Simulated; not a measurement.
# ScPd, r2SCAN: a self-consistent calculation at fixed positions

Program: an electronic-structure code (development build), plane waves with its own PAW datasets. The cell is a crystal's, with a point defect. It was generated, and needn't be a real material.

## Input

Lengths are in Å, energies in eV and positions fractional. Keys for the starting density, mixing and convergence are left out.

```yaml
crystal:
  lattice:
    - [3.250222, 0.060466, -0.037077]
    - [0.060466, 3.271132, -0.047194]
    - [-0.037077, -0.047194, 3.287105]
  atoms:
    - { symbol: Sc, position: [0.523393, 0.481547, 0.500008] }
    - { symbol: Pd, position: [0.937207, 0.066289, 0.94272] }
kpoints:
  mp_grid: { grid: [6, 6, 6], shift: [0.0, 0.0, 0.0] }
magnetization:
  spin_polarized: false
scf:
  occupations: { method: fermi_dirac, width: 0.0462 }
  lower_state_search: "off"
hamiltonian:
  pseudopotentials: { kind: paw }
  xc: r2scan
basis:
  ecutwfc: 500
```

## Result

- Free energy: -9127.8110 eV per cell, -4563.9055 eV per atom (its zero depends on the PAW datasets)
- Energy extrapolated to zero smearing: -9127.8077 eV per cell
- Valence electrons: 29
- k-points at the start of the run: 112
- Spin: not polarised

Electrons near each atom are the smooth valence density's integral over a sphere (radii in Å: Sc 1.40, Pd 1.40). The spheres may overlap, only waves up to 11 Å⁻¹ are summed, and the values aren't ionic charges.

| Atom | Electrons |
|---|---|
| Sc 1 | 9.75 |
| Pd 2 | 17.51 |

Long-wave Fourier components of the smooth valence density, as its integral over the cell times exp(-iG·r), in electrons:

| h k l | d, Å | Re | Im |
|---|---|---|---|
| 0 0 1 | 3.285 | 4.93 | 4.44 |
| 0 1 0 | 3.268 | 4.68 | -5.87 |
| 1 0 0 | 3.248 | 4.80 | 5.80 |
| 0 1 -1 | 2.350 | 11.4 | -5.84 |
| 1 1 0 | 2.347 | 14.1 | -0.35 |
| 1 0 -1 | 2.336 | 13.9 | -0.40 |
| 0 1 1 | 2.285 | 13.6 | 0.05 |
| 1 0 1 | 2.285 | 11.1 | 5.36 |
| 1 -1 0 | 2.263 | 10.6 | 5.11 |
| 1 1 -1 | 1.943 | 2.53 | -2.48 |
| 1 1 1 | 1.878 | 2.48 | 2.31 |
| 1 -1 1 | 1.867 | -1.06 | 6.95 |
| 1 -1 -1 | 1.860 | 2.27 | 3.79 |
| 0 0 2 | 1.643 | 6.78 | 3.43 |

This state isn't known to be the ground state.
